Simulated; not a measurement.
# K4P6Na2, a composed functional: a self-consistent calculation at fixed positions

Program: an electronic-structure code (development build), plane waves with its own PAW datasets. The cell is a known structure type with other elements put in, then strained and with its atoms displaced. It was generated, and needn't be a real material.

## Input

Lengths are in Å, energies in eV and positions fractional. Keys for the starting density, mixing and convergence are left out.

```yaml
crystal:
  lattice:
    - [-0.031985, -0.076134, 6.469289]
    - [6.467718, 0.070739, -0.032089]
    - [3.329092, 7.248717, -3.336252]
  atoms:
    - { symbol: K, position: [0.795998, 0.402561, 0.632323] }
    - { symbol: K, position: [0.192856, 0.558725, 0.357081] }
    - { symbol: K, position: [0.633696, 0.102934, 0.325199] }
    - { symbol: K, position: [0.315258, 0.879039, 0.690537] }
    - { symbol: P, position: [0.591091, 0.596705, 0.205874] }
    - { symbol: P, position: [0.43606, 0.377633, 0.778018] }
    - { symbol: P, position: [0.899908, 0.778938, 0.77332] }
    - { symbol: P, position: [0.143918, 0.232719, 0.193886] }
    - { symbol: Na, position: [0.248819, 0.98517, 0.987888] }
    - { symbol: Na, position: [0.713355, 0.0114, 0.994595] }
    - { symbol: P, position: [0.750356, 0.506151, 0.01676] }
    - { symbol: P, position: [0.267921, 0.499149, 0.041425] }
kpoints:
  mp_grid: { grid: [3, 3, 3], shift: [0.0, 0.0, 0.5] }
magnetization:
  spin_polarized: false
scf:
  occupations: { method: fermi_dirac }
  lower_state_search: "off"
hamiltonian:
  pseudopotentials: { kind: paw }
  xc:
    exchange: { pbe: { weight: 1.0, kappa: 0.547, mu: 0.275 } }
    correlation: pbe
basis:
  ecutwfc: 420
```

## Result

- Free energy: -13732.6445 eV per cell, -1144.3870 eV per atom (its zero depends on the PAW datasets)
- Energy extrapolated to zero smearing: -13732.5868 eV per cell
- Valence electrons: 84
- k-points at the start of the run: 14
- Spin: not polarised

Electrons near each atom are the smooth valence density's integral over a sphere (radii in Å: K 1.40, P 1.39, Na 1.40). The spheres may overlap, only waves up to 11 Å⁻¹ are summed, and the values aren't ionic charges.

| Atom | Electrons |
|---|---|
| K 1 | 7.89 |
| K 2 | 7.91 |
| K 3 | 7.93 |
| K 4 | 7.90 |
| P 5 | 4.56 |
| P 6 | 4.30 |
| P 7 | 4.25 |
| P 8 | 4.63 |
| Na 9 | 8.36 |
| Na 10 | 8.42 |
| P 11 | 4.20 |
| P 12 | 4.73 |

Long-wave Fourier components of the smooth valence density, as its integral over the cell times exp(-iG·r), in electrons:

| h k l | d, Å | Re | Im |
|---|---|---|---|
| 0 0 1 | 7.173 | 12.3 | -0.08 |
| 1 0 -1 | 5.949 | -0.83 | -2.73 |
| 0 1 1 | 5.944 | 4.99 | 4.52 |
| 0 1 0 | 5.848 | 1.75 | -1.26 |
| 1 0 0 | 5.845 | -6.84 | -1.54 |
| 1 -1 -1 | 4.595 | -4.70 | 0.68 |
| 1 1 0 | 4.551 | 2.42 | 1.43 |
| 1 -1 -2 | 3.927 | 5.40 | 3.60 |
| 1 0 -2 | 3.889 | -0.48 | 3.52 |
| 0 1 2 | 3.885 | 7.60 | 3.52 |
| 1 1 -1 | 3.845 | -13.5 | -5.72 |
| 1 1 1 | 3.841 | 8.45 | 3.37 |
| 1 -1 0 | 3.814 | -13.0 | -2.06 |
| 0 1 -1 | 3.805 | 16.5 | -1.90 |

This state isn't known to be the ground state.
